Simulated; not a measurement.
# Ba2O4K2Bi2, BLYP: a self-consistent calculation at fixed positions

Program: an electronic-structure code (development build), plane waves with its own PAW datasets. The cell is a known structure type with other elements put in, at an estimated volume. It was generated, and needn't be a real material.

## Input

Lengths are in Å, energies in eV and positions fractional. Keys for the starting density, mixing and convergence are left out.

```yaml
crystal:
  lattice:
    - [6.124662, 0.0, 0.0]
    - [3.062331, -6.697966, 0.0]
    - [0.0, 0.0, -5.773874]
  atoms:
    - { symbol: Ba, position: [0.8711, 0.2578, 0.75] }
    - { symbol: Ba, position: [0.1289, 0.7422, 0.25] }
    - { symbol: O, position: [0.2839, 0.0, 0.0] }
    - { symbol: O, position: [0.7161, 0.0, 0.5] }
    - { symbol: O, position: [0.7161, 0.0, 0.0] }
    - { symbol: O, position: [0.2839, 0.0, 0.5] }
    - { symbol: K, position: [0.2468, 0.5064, 0.75] }
    - { symbol: K, position: [0.7532, 0.4936, 0.25] }
    - { symbol: Bi, position: [0.5694, 0.8612, 0.75] }
    - { symbol: Bi, position: [0.4306, 0.1388, 0.25] }
kpoints:
  mp_grid: { grid: [3, 3, 3], shift: [0.0, 0.0, 0.5] }
magnetization:
  spin_polarized: false
scf:
  occupations: { method: fermi_dirac }
  lower_state_search: "off"
hamiltonian:
  pseudopotentials: { kind: paw }
  xc: blyp
basis:
  ecutwfc: 420
```

## Result

- Free energy: -42150.0366 eV per cell, -4215.0037 eV per atom (its zero depends on the PAW datasets)
- Energy extrapolated to zero smearing: -42149.9683 eV per cell
- Valence electrons: 92
- k-points at the start of the run: 8
- Spin: not polarised

Electrons near each atom are the smooth valence density's integral over a sphere (radii in Å: Ba 1.40, O 0.95, K 1.40, Bi 1.40). The spheres may overlap, only waves up to 11 Å⁻¹ are summed, and the values aren't ionic charges.

| Atom | Electrons |
|---|---|
| Ba 1 | 7.39 |
| Ba 2 | 7.39 |
| O 3 | 5.67 |
| O 4 | 5.67 |
| O 5 | 5.67 |
| O 6 | 5.67 |
| K 7 | 7.95 |
| K 8 | 7.95 |
| Bi 9 | 12.97 |
| Bi 10 | 12.97 |

Long-wave Fourier components of the smooth valence density, as its integral over the cell times exp(-iG·r), in electrons:

| h k l | d, Å | Re | Im |
|---|---|---|---|
| 0 1 0 | 6.698 | 23.3 | 0.00 |
| 1 0 0 | 5.570 | -16.6 | 0.00 |
| 1 1 0 | 5.570 | -16.6 | 0.00 |
| 0 1 1 | 4.373 | -5.60 | 0.00 |
| 0 1 -1 | 4.373 | 5.60 | 0.00 |
| 1 0 1 | 4.009 | -3.88 | 0.00 |
| 1 0 -1 | 4.009 | 3.88 | 0.00 |
| 1 1 1 | 4.009 | 3.88 | 0.00 |
| 1 1 -1 | 4.009 | -3.88 | 0.00 |
| 1 2 0 | 3.608 | -16.3 | 0.00 |
| 1 -1 0 | 3.608 | -16.3 | 0.00 |
| 0 2 0 | 3.349 | 19.3 | 0.00 |
| 2 1 0 | 3.062 | 16.3 | 0.00 |
| 1 2 1 | 3.060 | 30.4 | 0.00 |

This state isn't known to be the ground state.
